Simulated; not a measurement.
# CaMg2As2, a composed functional: a self-consistent calculation at fixed positions

Program: an electronic-structure code (development build), plane waves with its own PAW datasets. The cell matches entry 7221199 of the Crystallography Open Database, at 1.011 times its volume per atom.

## Input

Lengths are in Å, energies in eV and positions fractional. Keys for the starting density, mixing and convergence are left out.

```yaml
crystal:
  lattice:
    - [2.178053, 3.772498, 0.0]
    - [-2.178053, 3.772498, 0.0]
    - [0.0, 0.0, 7.156459]
  atoms:
    - { symbol: Ca, position: [0.0, 0.0, 0.0] }
    - { symbol: Mg, position: [0.3333, 0.3334, 0.6342] }
    - { symbol: Mg, position: [0.6667, 0.6666, 0.3658] }
    - { symbol: As, position: [0.3333, 0.3334, 0.2507] }
    - { symbol: As, position: [0.6667, 0.6666, 0.7493] }
kpoints:
  mp_grid: { grid: [5, 5, 3], shift: [0.0, 0.0, 0.5] }
magnetization:
  spin_polarized: false
scf:
  occupations: { method: gaussian, width: 0.2285 }
  lower_state_search: "off"
hamiltonian:
  pseudopotentials: { kind: paw }
  xc:
    exchange: { pbe: { weight: 1.0, kappa: 0.521, mu: 0.2281 } }
    correlation: { pbe: { weight: 1.0, beta: 0.0631 } }
basis:
  ecutwfc: 420
```

## Result

- Free energy: -15375.2058 eV per cell, -3075.0412 eV per atom (its zero depends on the PAW datasets)
- Energy extrapolated to zero smearing: -15375.2058 eV per cell
- Valence electrons: 60
- k-points at the start of the run: 24
- Spin: not polarised

Electrons near each atom are the smooth valence density's integral over a sphere (radii in Å: Ca 1.40, Mg 1.40, As 1.40). The spheres may overlap, only waves up to 11 Å⁻¹ are summed, and the values aren't ionic charges.

| Atom | Electrons |
|---|---|
| Ca 1 | 8.41 |
| Mg 2 | 9.01 |
| Mg 3 | 9.01 |
| As 4 | 14.21 |
| As 5 | 14.21 |

Long-wave Fourier components of the smooth valence density, as its integral over the cell times exp(-iG·r), in electrons:

| h k l | d, Å | Re | Im |
|---|---|---|---|
| 0 0 1 | 7.157 | -3.61 | 0.00 |
| 0 1 0 | 3.772 | -12.8 | 0.00 |
| 1 0 0 | 3.772 | -12.8 | 0.00 |
| 1 1 0 | 3.772 | -12.8 | 0.00 |
| 0 0 2 | 3.578 | -17.9 | 0.00 |
| 0 1 1 | 3.337 | 1.84 | 0.00 |
| 0 1 -1 | 3.337 | 20.3 | 0.00 |
| 1 1 1 | 3.337 | 20.3 | 0.00 |
| 1 1 -1 | 3.337 | 1.83 | 0.00 |
| 1 0 1 | 3.337 | 1.83 | 0.00 |
| 1 0 -1 | 3.337 | 20.3 | 0.00 |
| 0 1 2 | 2.596 | 3.50 | 0.00 |
| 0 1 -2 | 2.596 | 26.0 | 0.00 |
| 1 0 2 | 2.596 | 3.49 | 0.00 |

This state isn't known to be the ground state.
